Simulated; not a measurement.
# B3P2Gd2, PBE +U: a self-consistent calculation at fixed positions

Program: an electronic-structure code (development build), plane waves with its own PAW datasets. The cell is a known structure type with other elements put in, then strained and with its atoms displaced. It was generated, and needn't be a real material.

## Input

Lengths are in Å, energies in eV and positions fractional. Keys for the starting density, mixing and convergence are left out.

```yaml
crystal:
  lattice:
    - [3.750778, 0.047506, -0.041006]
    - [1.779366, -7.301451, 0.021766]
    - [0.043728, 0.0223, -3.912173]
  atoms:
    - { symbol: B, position: [0.973884, 0.997322, 0.021657] }
    - { symbol: P, position: [0.090124, 0.795231, 0.020874] }
    - { symbol: P, position: [0.83838, 0.226837, 0.024799] }
    - { symbol: B, position: [0.26806, 0.574406, 0.003656] }
    - { symbol: B, position: [0.745347, 0.461918, 0.967781] }
    - { symbol: Gd, position: [0.354503, 0.287939, 0.446157], spin: 7.0 }
    - { symbol: Gd, position: [0.666655, 0.735773, 0.504342], spin: -7.0 }
kpoints:
  mp_grid: { grid: [5, 3, 5], shift: [0.5, 0.0, 0.5] }
magnetization:
  spin_polarized: true
scf:
  occupations: { method: fermi_dirac }
hamiltonian:
  pseudopotentials: { kind: paw }
  xc: pbe
  hubbard:
    projectors: all-electron-ortho-atomic
    sites: [{ species: Gd, l: f, u_eff: 2.15 }]
total_charge: -1
basis:
  ecutwfc: 420
```

## Result

- Free energy: -20627.6459 eV per cell, -2946.8066 eV per atom (its zero depends on the PAW datasets)
- Energy extrapolated to zero smearing: -20627.5977 eV per cell
- Valence electrons: 56
- k-points at the start of the run: 38
- Spin: collinear
- Total spin moment of the cell: about 0.1 μB

Electrons near each atom are the smooth valence density's integral over a sphere (radii in Å: B 1.15, P 1.39, Gd 1.40). The spheres may overlap, only waves up to 11 Å⁻¹ are summed, and the values aren't ionic charges. The spin moments are the program's own, from other spheres that don't overlap.

| Atom | Electrons | Spin moment, μB |
|---|---|---|
| B 1 | 3.78 | 0.00 |
| P 2 | 6.19 | 0.01 |
| P 3 | 5.82 | -0.01 |
| B 4 | 3.28 | 0.01 |
| B 5 | 3.12 | 0.00 |
| Gd 6 | 16.08 | 6.83 |
| Gd 7 | 16.03 | -6.87 |

Long-wave Fourier components of the smooth valence density, as its integral over the cell times exp(-iG·r), in electrons:

| h k l | d, Å | Re | Im |
|---|---|---|---|
| 0 1 0 | 7.323 | -5.77 | 0.87 |
| 0 0 1 | 3.911 | -13.3 | -4.66 |
| 0 2 0 | 3.662 | -22.8 | 3.49 |
| 1 0 0 | 3.655 | -8.35 | 2.09 |
| 1 1 0 | 3.610 | -9.83 | 3.29 |
| 0 1 -1 | 3.466 | 7.44 | -0.73 |
| 0 1 1 | 3.434 | -0.78 | -0.37 |
| 1 -1 0 | 3.011 | 17.8 | -0.30 |
| 1 2 0 | 2.937 | 14.3 | -2.77 |
| 1 0 1 | 2.703 | 10.3 | 0.80 |
| 0 2 -1 | 2.688 | 16.1 | -5.38 |
| 1 1 1 | 2.677 | 20.6 | 0.27 |
| 0 2 1 | 2.658 | 18.7 | 0.56 |
| 1 0 -1 | 2.639 | 15.4 | -1.92 |

This state isn't known to be the ground state.
